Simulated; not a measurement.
# CrSe, a composed functional: a self-consistent calculation at fixed positions

Program: an electronic-structure code (development build), plane waves with its own PAW datasets. The cell is a known structure type with other elements put in, at an estimated volume. It was generated, and needn't be a real material.

## Input

Lengths are in Å, energies in eV and positions fractional. Keys for the starting density, mixing and convergence are left out.

```yaml
crystal:
  lattice:
    - [0.0, 2.901731, 2.901731]
    - [2.901731, 0.0, 2.901731]
    - [2.901731, 2.901731, 0.0]
  atoms:
    - { symbol: Cr, position: [0.0, 0.0, 0.0], spin: 3.0 }
    - { symbol: Se, position: [0.25, 0.25, 0.25], spin: 0.0 }
kpoints:
  mp_grid: { grid: [3, 3, 3], shift: [0, 0, 0] }
magnetization:
  spin_polarized: true
scf:
  occupations: { method: fermi_dirac }
hamiltonian:
  pseudopotentials: { kind: paw }
  xc:
    exchange: hjs_pbesol
    correlation: pbesol
    exx: { coeff: 0.319, omega: 0.191 }
basis:
  ecutwfc: 420
```

## Result

The hybrid ran on the mesh above. Its free energy and density were then corrected to a 5×5×5 mesh, by adding the change that a PBEsol run showed between the two meshes.

- Free energy: -8801.8773 eV per cell, -4400.9387 eV per atom (its zero depends on the PAW datasets)
- Valence electrons: 30
- Spin: collinear
- Total spin moment of the cell: about 4.0 μB

Electrons near each atom are the smooth valence density's integral over a sphere (radii in Å: Cr 1.40, Se 1.40). The spheres may overlap, only waves up to 11 Å⁻¹ are summed, and the values aren't ionic charges. The spin moments are the program's own, from other spheres that don't overlap.

| Atom | Electrons | Spin moment, μB |
|---|---|---|
| Cr 1 | 13.07 | 3.66 |
| Se 2 | 15.15 | -0.22 |

Long-wave Fourier components of the smooth valence density, as the integral over the cell of the density times exp(-iG·r), in electrons:

| h k l | d, Å | Re | Im |
|---|---|---|---|
| 0 0 1 | 3.351 | 9.99 | -11.7 |
| 0 1 0 | 3.351 | 9.99 | -11.7 |
| 1 0 0 | 3.351 | 10.0 | -11.7 |
| 1 1 1 | 3.351 | 9.99 | 11.7 |
| 0 1 1 | 2.902 | -1.44 | -0.01 |
| 1 0 1 | 2.902 | -1.47 | 0.00 |
| 1 1 0 | 2.902 | -1.44 | 0.01 |
| 1 2 1 | 2.052 | 14.9 | 0.00 |
| 2 1 1 | 2.052 | 14.9 | 0.00 |
| 0 1 -1 | 2.052 | 14.9 | 0.00 |
| 1 0 -1 | 2.052 | 14.9 | 0.00 |
| 1 1 2 | 2.052 | 14.9 | 0.00 |
| 1 -1 0 | 2.052 | 14.9 | 0.00 |
| 1 2 2 | 1.750 | 5.73 | -6.69 |

This state isn't known to be the ground state. The atoms' spin moments are those before the correction to the finer mesh.
